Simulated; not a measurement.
# Ir10Hf6, r2SCAN: a self-consistent calculation at fixed positions

Program: an electronic-structure code (development build), plane waves with its own PAW datasets. The cell is a known structure type with other elements put in, at an estimated volume. It was generated, and needn't be a real material.

## Input

Lengths are in Å, energies in eV and positions fractional. Keys for the starting density, mixing and convergence are left out.

```yaml
crystal:
  lattice:
    - [5.635039, 0.0, 0.0]
    - [0.0, 10.835837, 0.0]
    - [0.0, 0.0, 4.291921]
  atoms:
    - { symbol: Ir, position: [0.303, 0.383, 0.5] }
    - { symbol: Ir, position: [0.697, 0.617, 0.5] }
    - { symbol: Ir, position: [0.803, 0.117, 0.5] }
    - { symbol: Ir, position: [0.197, 0.883, 0.5] }
    - { symbol: Hf, position: [0.0, 0.0, 0.0] }
    - { symbol: Hf, position: [0.5, 0.5, 0.0] }
    - { symbol: Hf, position: [0.353, 0.132, 0.5] }
    - { symbol: Hf, position: [0.647, 0.868, 0.5] }
    - { symbol: Hf, position: [0.853, 0.368, 0.5] }
    - { symbol: Hf, position: [0.147, 0.632, 0.5] }
    - { symbol: Ir, position: [0.0, 0.5, 0.0] }
    - { symbol: Ir, position: [0.5, 0.0, 0.0] }
    - { symbol: Ir, position: [0.119, 0.229, 0.0] }
    - { symbol: Ir, position: [0.881, 0.771, 0.0] }
    - { symbol: Ir, position: [0.619, 0.271, 0.0] }
    - { symbol: Ir, position: [0.381, 0.729, 0.0] }
kpoints:
  mp_grid: { grid: [3, 2, 4], shift: [0.0, 0.0, 0.0] }
magnetization:
  spin_polarized: false
scf:
  occupations: { method: fermi_dirac }
  lower_state_search: "off"
hamiltonian:
  pseudopotentials: { kind: paw }
  xc: r2scan
basis:
  ecutwfc: 500
```

## Result

- Free energy: -213898.7848 eV per cell, -13368.6741 eV per atom (its zero depends on the PAW datasets)
- Energy extrapolated to zero smearing: -213898.6603 eV per cell
- Valence electrons: 326
- k-points at the start of the run: 12
- Spin: not polarised

Electrons near each atom are the smooth valence density's integral over a sphere (radii in Å: Ir 1.40, Hf 1.40). The spheres may overlap, only waves up to 11 Å⁻¹ are summed, and the values aren't ionic charges.

| Atom | Electrons |
|---|---|
| Ir 1 | 16.19 |
| Ir 2 | 16.19 |
| Ir 3 | 16.19 |
| Ir 4 | 16.19 |
| Hf 5 | 24.35 |
| Hf 6 | 24.35 |
| Hf 7 | 24.27 |
| Hf 8 | 24.27 |
| Hf 9 | 24.27 |
| Hf 10 | 24.27 |
| Ir 11 | 16.14 |
| Ir 12 | 16.14 |
| Ir 13 | 16.10 |
| Ir 14 | 16.10 |
| Ir 15 | 16.10 |
| Ir 16 | 16.10 |

Long-wave Fourier components of the smooth valence density, as its integral over the cell times exp(-iG·r), in electrons:

| h k l | d, Å | Re | Im |
|---|---|---|---|
| 0 2 0 | 5.418 | 16.3 | 0.00 |
| 1 1 0 | 4.999 | -0.68 | 0.00 |
| 1 -1 0 | 4.999 | -0.68 | 0.00 |
| 0 0 1 | 4.292 | -15.9 | 0.00 |
| 1 2 0 | 3.905 | -26.5 | 0.00 |
| 1 -2 0 | 3.905 | 26.5 | 0.00 |
| 0 2 1 | 3.364 | 18.9 | 0.00 |
| 0 2 -1 | 3.364 | 18.9 | 0.00 |
| 1 1 1 | 3.256 | 38.8 | 0.00 |
| 1 1 -1 | 3.256 | 38.8 | 0.00 |
| 1 -1 1 | 3.256 | 38.8 | 0.00 |
| 1 -1 -1 | 3.256 | 38.8 | 0.00 |
| 1 3 0 | 3.041 | 29.1 | 0.00 |
| 1 -3 0 | 3.041 | 29.1 | 0.00 |

This state isn't known to be the ground state.
